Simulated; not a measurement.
# BeCd4P2, HSE06: a self-consistent calculation at fixed positions

Program: an electronic-structure code (development build), plane waves with its own PAW datasets. The cell is a known structure type with other elements put in, at an estimated volume. It was generated, and needn't be a real material.

## Input

Lengths are in Å, energies in eV and positions fractional. Keys for the starting density, mixing and convergence are left out.

```yaml
crystal:
  lattice:
    - [2.545086, 4.408218, 0.0]
    - [-2.545086, 4.408218, 0.0]
    - [0.0, -2.938809, 7.706001]
  atoms:
    - { symbol: Be, position: [0.0, 0.0, 0.0] }
    - { symbol: Cd, position: [0.37615, 0.37615, 0.12845] }
    - { symbol: Cd, position: [0.62385, 0.62385, 0.87155] }
    - { symbol: P, position: [0.07985, 0.07985, 0.23955] }
    - { symbol: P, position: [0.92015, 0.92015, 0.76045] }
    - { symbol: Cd, position: [0.20833, 0.20833, 0.62499] }
    - { symbol: Cd, position: [0.79167, 0.79167, 0.37501] }
kpoints:
  mp_grid: { grid: [3, 3, 1], shift: [0, 0, 0] }
magnetization:
  spin_polarized: false
scf:
  occupations: { method: fermi_dirac }
hamiltonian:
  pseudopotentials: { kind: paw }
  xc: hse06
basis:
  ecutwfc: 420
```

## Result

The hybrid ran on the mesh above. Its free energy and density were then corrected to a 4×4×3 mesh, by adding the change that a PBE run showed between the two meshes.

- Free energy: -34634.8614 eV per cell, -4947.8373 eV per atom (its zero depends on the PAW datasets)
- Valence electrons: 92
- k-points at the start of the run: 4
- Spin: not polarised

Electrons near each atom are the smooth valence density's integral over a sphere (radii in Å: Be 1.31, Cd 1.40, P 1.39). The spheres may overlap, only waves up to 11 Å⁻¹ are summed, and the values aren't ionic charges.

| Atom | Electrons |
|---|---|
| Be 1 | 2.58 |
| Cd 2 | 18.55 |
| Cd 3 | 18.55 |
| P 4 | 4.43 |
| P 5 | 4.43 |
| Cd 6 | 18.55 |
| Cd 7 | 18.55 |

Long-wave Fourier components of the smooth valence density, as its integral over the cell times exp(-iG·r), in electrons:

| h k l | d, Å | Re | Im |
|---|---|---|---|
| 0 0 1 | 7.706 | 1.70 | 0.00 |
| 1 1 -1 | 4.330 | -8.11 | 0.00 |
| 0 1 0 | 4.330 | -8.09 | 0.00 |
| 1 0 0 | 4.330 | -8.09 | 0.00 |
| 1 1 0 | 4.119 | -22.9 | 0.00 |
| 0 1 -1 | 4.119 | -22.9 | 0.00 |
| 1 0 -1 | 4.119 | -22.9 | 0.00 |
| 0 0 2 | 3.853 | -5.80 | 0.00 |
| 0 1 1 | 3.505 | -15.9 | 0.00 |
| 1 1 -2 | 3.505 | -15.9 | 0.00 |
| 1 0 1 | 3.505 | -15.9 | 0.00 |
| 0 1 -2 | 3.191 | 44.9 | 0.00 |
| 1 1 1 | 3.191 | 45.0 | 0.00 |
| 1 0 -2 | 3.191 | 44.9 | 0.00 |

This state isn't known to be the ground state.
